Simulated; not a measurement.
# SrF2, BLYP: a self-consistent calculation at fixed positions

Program: an electronic-structure code (development build), plane waves with its own PAW datasets. The cell matches entry 9009043 of the Crystallography Open Database, at 1.044 times its volume per atom.

## Input

Lengths are in Å, energies in eV and positions fractional. Keys for the starting density, mixing and convergence are left out.

```yaml
crystal:
  lattice:
    - [0.0, 2.94174392, 2.94174392]
    - [2.94174392, 0.0, 2.94174392]
    - [2.94174392, 2.94174392, 0.0]
  atoms:
    - { symbol: Sr, position: [0.0, 0.0, 0.0] }
    - { symbol: F, position: [0.25, 0.25, 0.25] }
    - { symbol: F, position: [0.75, 0.75, 0.75] }
kpoints:
  mp_grid: { grid: [5, 5, 5], shift: [0.0, 0.0, 0.0] }
magnetization:
  spin_polarized: false
scf:
  occupations: { method: fermi_dirac, width: 0.0352 }
hamiltonian:
  pseudopotentials: { kind: paw }
  xc: blyp
basis:
  ecutwfc: 420
```

## Result

- Free energy: -5184.9057 eV per cell, -1728.3019 eV per atom (its zero depends on the PAW datasets)
- Energy extrapolated to zero smearing: -5184.9057 eV per cell
- Valence electrons: 24
- k-points at the start of the run: 10
- Spin: not polarised

Electrons near each atom are the smooth valence density's integral over a sphere (radii in Å: Sr 1.40, F 0.96). The spheres may overlap, only waves up to 11 Å⁻¹ are summed, and the values aren't ionic charges.

| Atom | Electrons |
|---|---|
| Sr 1 | 8.03 |
| F 2 | 6.72 |
| F 3 | 6.72 |

Long-wave Fourier components of the smooth valence density, as its integral over the cell times exp(-iG·r), in electrons:

| h k l | d, Å | Re | Im |
|---|---|---|---|
| 0 0 1 | 3.397 | 5.37 | 0.00 |
| 0 1 0 | 3.397 | 5.37 | 0.00 |
| 1 0 0 | 3.397 | 5.37 | 0.00 |
| 1 1 1 | 3.397 | 5.37 | 0.00 |
| 0 1 1 | 2.942 | -6.46 | 0.00 |
| 1 0 1 | 2.942 | -6.46 | 0.00 |
| 1 1 0 | 2.942 | -6.46 | 0.00 |
| 0 1 -1 | 2.080 | 10.9 | 0.00 |
| 1 0 -1 | 2.080 | 10.9 | 0.00 |
| 1 1 2 | 2.080 | 10.9 | 0.00 |
| 1 -1 0 | 2.080 | 10.9 | 0.00 |
| 1 2 1 | 2.080 | 10.9 | 0.00 |
| 2 1 1 | 2.080 | 10.9 | 0.00 |
| 0 1 2 | 1.774 | 1.64 | 0.00 |

This state isn't known to be the ground state.
